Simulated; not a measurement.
# SnTl2As2S6, a composed functional: a self-consistent calculation at fixed positions

Program: an electronic-structure code (development build), plane waves with its own PAW datasets. The cell is a known structure type with other elements put in, at an estimated volume, with no exact symmetry. It was generated, and needn't be a real material.

## Input

Lengths are in Å, energies in eV and positions fractional. Keys for the starting density, mixing and convergence are left out.

```yaml
crystal:
  lattice:
    - [6.77137936, -0.05884245, -0.14962148]
    - [-3.43664858, 6.10884526, -0.07945718]
    - [-0.16046249, -0.19104005, 7.06581996]
  atoms:
    - { symbol: Sn, position: [0.988134, 0.988418, 0.026538] }
    - { symbol: Tl, position: [0.347631, 0.654946, 0.390599] }
    - { symbol: Tl, position: [0.660312, 0.331093, 0.612064] }
    - { symbol: As, position: [0.33358, 0.653892, 0.915777] }
    - { symbol: As, position: [0.681549, 0.327043, 0.066128] }
    - { symbol: S, position: [0.211694, 0.327409, 0.781382] }
    - { symbol: S, position: [0.665898, 0.883453, 0.784278] }
    - { symbol: S, position: [0.115309, 0.778757, 0.762544] }
    - { symbol: S, position: [0.796719, 0.651505, 0.227024] }
    - { symbol: S, position: [0.328872, 0.118163, 0.233773] }
    - { symbol: S, position: [0.868505, 0.210956, 0.225075] }
kpoints:
  mp_grid: { grid: [3, 3, 3], shift: [0.5, 0.5, 0.0] }
magnetization:
  spin_polarized: false
scf:
  occupations: { method: fermi_dirac }
  lower_state_search: "off"
hamiltonian:
  pseudopotentials: { kind: paw }
  xc: { exchange: { pbe: 0.24, rpw86: 0.76 }, correlation: pbe }
basis:
  ecutwfc: 420
```

## Result

- Free energy: -44317.4444 eV per cell, -4028.8586 eV per atom (its zero depends on the PAW datasets)
- Energy extrapolated to zero smearing: -44317.4410 eV per cell
- Valence electrons: 106
- k-points at the start of the run: 14
- Spin: not polarised

Electrons near each atom are the smooth valence density's integral over a sphere (radii in Å: Sn 1.40, Tl 1.40, As 1.40, S 1.32). The spheres may overlap, only waves up to 11 Å⁻¹ are summed, and the values aren't ionic charges.

| Atom | Electrons |
|---|---|
| Sn 1 | 12.25 |
| Tl 2 | 11.11 |
| Tl 3 | 11.13 |
| As 4 | 14.21 |
| As 5 | 14.17 |
| S 6 | 5.34 |
| S 7 | 5.34 |
| S 8 | 5.25 |
| S 9 | 5.33 |
| S 10 | 5.28 |
| S 11 | 5.47 |

Long-wave Fourier components of the smooth valence density, as the integral over the cell of the density times exp(-iG·r), in electrons:

| h k l | d, Å | Re | Im |
|---|---|---|---|
| 0 0 1 | 7.053 | 23.7 | -0.54 |
| 0 1 0 | 6.072 | -9.06 | -0.74 |
| 1 -1 0 | 5.958 | -7.26 | 1.41 |
| 1 0 0 | 5.863 | -7.54 | 1.84 |
| 0 1 -1 | 4.727 | 13.2 | 1.97 |
| 1 0 -1 | 4.660 | 2.67 | 4.68 |
| 1 -1 -1 | 4.583 | 11.3 | 2.77 |
| 1 -1 1 | 4.520 | 0.47 | -0.72 |
| 0 1 1 | 4.486 | 1.77 | -2.74 |
| 1 0 1 | 4.371 | 14.8 | -0.43 |
| 0 0 2 | 3.527 | 5.32 | -1.09 |
| 1 -2 0 | 3.503 | 38.8 | -4.78 |
| 1 1 0 | 3.445 | 39.0 | 2.03 |
| 2 -1 0 | 3.383 | 38.3 | -5.38 |

This state isn't known to be the ground state.
